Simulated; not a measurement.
# Ge2Pt2Y2, a composed functional: a self-consistent calculation at fixed positions

Program: an electronic-structure code (development build), plane waves with its own PAW datasets. The cell is a known structure type with other elements put in, at an estimated volume. It was generated, and needn't be a real material.

## Input

Lengths are in Å, energies in eV and positions fractional. Keys for the starting density, mixing and convergence are left out.

```yaml
crystal:
  lattice:
    - [2.196029, 3.803632, 0.0]
    - [-2.196029, 3.803632, 0.0]
    - [0.0, 0.0, 7.278866]
  atoms:
    - { symbol: Ge, position: [0.3333, 0.3334, 0.825] }
    - { symbol: Ge, position: [0.6666, 0.6667, 0.325] }
    - { symbol: Pt, position: [0.3333, 0.3334, 0.25] }
    - { symbol: Pt, position: [0.6666, 0.6667, 0.75] }
    - { symbol: "Y", position: [0.0, 0.0, 0.0341] }
    - { symbol: "Y", position: [0.0, 0.0, 0.5341] }
kpoints:
  mp_grid: { grid: [3, 3, 2], shift: [0, 0, 0] }
magnetization:
  spin_polarized: false
scf:
  occupations: { method: fermi_dirac }
hamiltonian:
  pseudopotentials: { kind: paw }
  xc:
    exchange: hjs_pbesol
    correlation: pbesol
    exx: { coeff: 0.233, omega: 0.171 }
basis:
  ecutwfc: 420
```

## Result

The hybrid ran on the mesh above. Its free energy and density were then corrected to a 5×5×3 mesh, by adding the change that a PBEsol run showed between the two meshes.

- Free energy: -40998.6816 eV per cell, -6833.1136 eV per atom (its zero depends on the PAW datasets)
- Valence electrons: 86
- k-points at the start of the run: 8
- Spin: not polarised

Electrons near each atom are the smooth valence density's integral over a sphere (radii in Å: Ge 1.40, Pt 1.40, Y 1.40). The spheres may overlap, only waves up to 11 Å⁻¹ are summed, and the values aren't ionic charges.

| Atom | Electrons |
|---|---|
| Ge 1 | 13.08 |
| Ge 2 | 13.08 |
| Pt 3 | 17.15 |
| Pt 4 | 17.15 |
| Y 5 | 8.84 |
| Y 6 | 8.84 |

Long-wave Fourier components of the smooth valence density, as the integral over the cell of the density times exp(-iG·r), in electrons:

| h k l | d, Å | Re | Im |
|---|---|---|---|
| 0 1 0 | 3.804 | -10.8 | 0.01 |
| 1 0 0 | 3.804 | -10.8 | -0.01 |
| 1 1 0 | 3.804 | -10.8 | 0.00 |
| 0 0 2 | 3.639 | -26.4 | 12.0 |
| 0 1 1 | 3.371 | -4.98 | -8.11 |
| 0 1 -1 | 3.371 | 4.97 | -8.12 |
| 1 0 1 | 3.371 | -4.97 | -8.12 |
| 1 0 -1 | 3.371 | 4.98 | -8.11 |
| 1 1 1 | 3.371 | 4.98 | 8.12 |
| 1 1 -1 | 3.371 | -4.98 | 8.12 |
| 0 1 2 | 2.630 | 22.7 | -10.9 |
| 0 1 -2 | 2.630 | 22.7 | 10.9 |
| 1 0 2 | 2.630 | 22.7 | -10.9 |
| 1 0 -2 | 2.630 | 22.7 | 10.9 |

This state isn't known to be the ground state.
